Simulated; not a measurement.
# O4W4H4Cd4, PBEsol: a self-consistent calculation at fixed positions

Program: an electronic-structure code (development build), plane waves with its own PAW datasets. The cell is a known structure type with other elements put in, then strained and with its atoms displaced. It was generated, and needn't be a real material.

## Input

Lengths are in Å, energies in eV and positions fractional. Keys for the starting density, mixing and convergence are left out.

```yaml
crystal:
  lattice:
    - [5.058741, 2.9e-05, 0.005603]
    - [3.5e-05, 6.03673, 0.009027]
    - [0.007741, 0.010456, 6.968053]
  atoms:
    - { symbol: O, position: [0.528465, 0.091867, 0.110575] }
    - { symbol: O, position: [0.959509, 0.911259, 0.620849] }
    - { symbol: O, position: [0.036906, 0.406274, 0.879974] }
    - { symbol: O, position: [0.460262, 0.590256, 0.380767] }
    - { symbol: W, position: [0.407203, 0.108244, 0.615831] }
    - { symbol: W, position: [0.086943, 0.8966, 0.129366] }
    - { symbol: W, position: [0.896887, 0.385768, 0.38427] }
    - { symbol: W, position: [0.59742, 0.607635, 0.879678] }
    - { symbol: H, position: [0.350145, 0.99873, 0.13552] }
    - { symbol: H, position: [0.151326, 0.002442, 0.621524] }
    - { symbol: H, position: [0.873668, 0.49405, 0.860389] }
    - { symbol: H, position: [0.644679, 0.508258, 0.363354] }
    - { symbol: Cd, position: [0.237599, 0.506039, 0.612958] }
    - { symbol: Cd, position: [0.238225, 0.49166, 0.114237] }
    - { symbol: Cd, position: [0.745718, 0.993306, 0.376984] }
    - { symbol: Cd, position: [0.769721, 0.000972, 0.887858] }
kpoints:
  mp_grid: { grid: [4, 3, 3], shift: [0.0, 0.5, 0.0] }
magnetization:
  spin_polarized: false
scf:
  occupations: { method: cold, width: 0.0648 }
  lower_state_search: "off"
hamiltonian:
  pseudopotentials: { kind: paw }
  xc: pbesol
basis:
  ecutwfc: 420
```

## Result

- Free energy: -76029.2326 eV per cell, -4751.8270 eV per atom (its zero depends on the PAW datasets)
- Energy extrapolated to zero smearing: -76029.2352 eV per cell
- Valence electrons: 164
- k-points at the start of the run: 19
- Spin: not polarised

Electrons near each atom are the smooth valence density's integral over a sphere (radii in Å: O 0.95, W 1.40, H 0.66, Cd 1.40). The spheres may overlap, only waves up to 11 Å⁻¹ are summed, and the values aren't ionic charges.

| Atom | Electrons |
|---|---|
| O 1 | 5.66 |
| O 2 | 5.64 |
| O 3 | 5.77 |
| O 4 | 5.68 |
| W 5 | 12.56 |
| W 6 | 12.64 |
| W 7 | 12.58 |
| W 8 | 12.42 |
| H 9 | 1.10 |
| H 10 | 1.08 |
| H 11 | 1.19 |
| H 12 | 1.11 |
| Cd 13 | 19.31 |
| Cd 14 | 19.29 |
| Cd 15 | 19.36 |
| Cd 16 | 19.33 |

Long-wave Fourier components of the smooth valence density, as its integral over the cell times exp(-iG·r), in electrons:

| h k l | d, Å | Re | Im |
|---|---|---|---|
| 0 0 1 | 6.968 | -0.08 | -1.30 |
| 0 1 0 | 6.037 | 0.59 | -0.46 |
| 1 0 0 | 5.059 | 4.25 | 0.77 |
| 0 1 1 | 4.569 | 0.37 | 7.44 |
| 0 1 -1 | 4.556 | 0.95 | 10.4 |
| 1 0 1 | 4.098 | 2.18 | -5.00 |
| 1 0 -1 | 4.089 | 1.36 | 6.49 |
| 1 1 0 | 3.877 | -1.14 | 47.1 |
| 1 -1 0 | 3.877 | 0.66 | 47.2 |
| 0 0 2 | 3.484 | 10.3 | 0.10 |
| 1 1 1 | 3.393 | 4.27 | -7.03 |
| 1 -1 -1 | 3.388 | 5.61 | -7.86 |
| 1 -1 1 | 3.388 | 6.28 | 9.52 |
| 1 1 -1 | 3.383 | 2.76 | 8.42 |

This state isn't known to be the ground state.
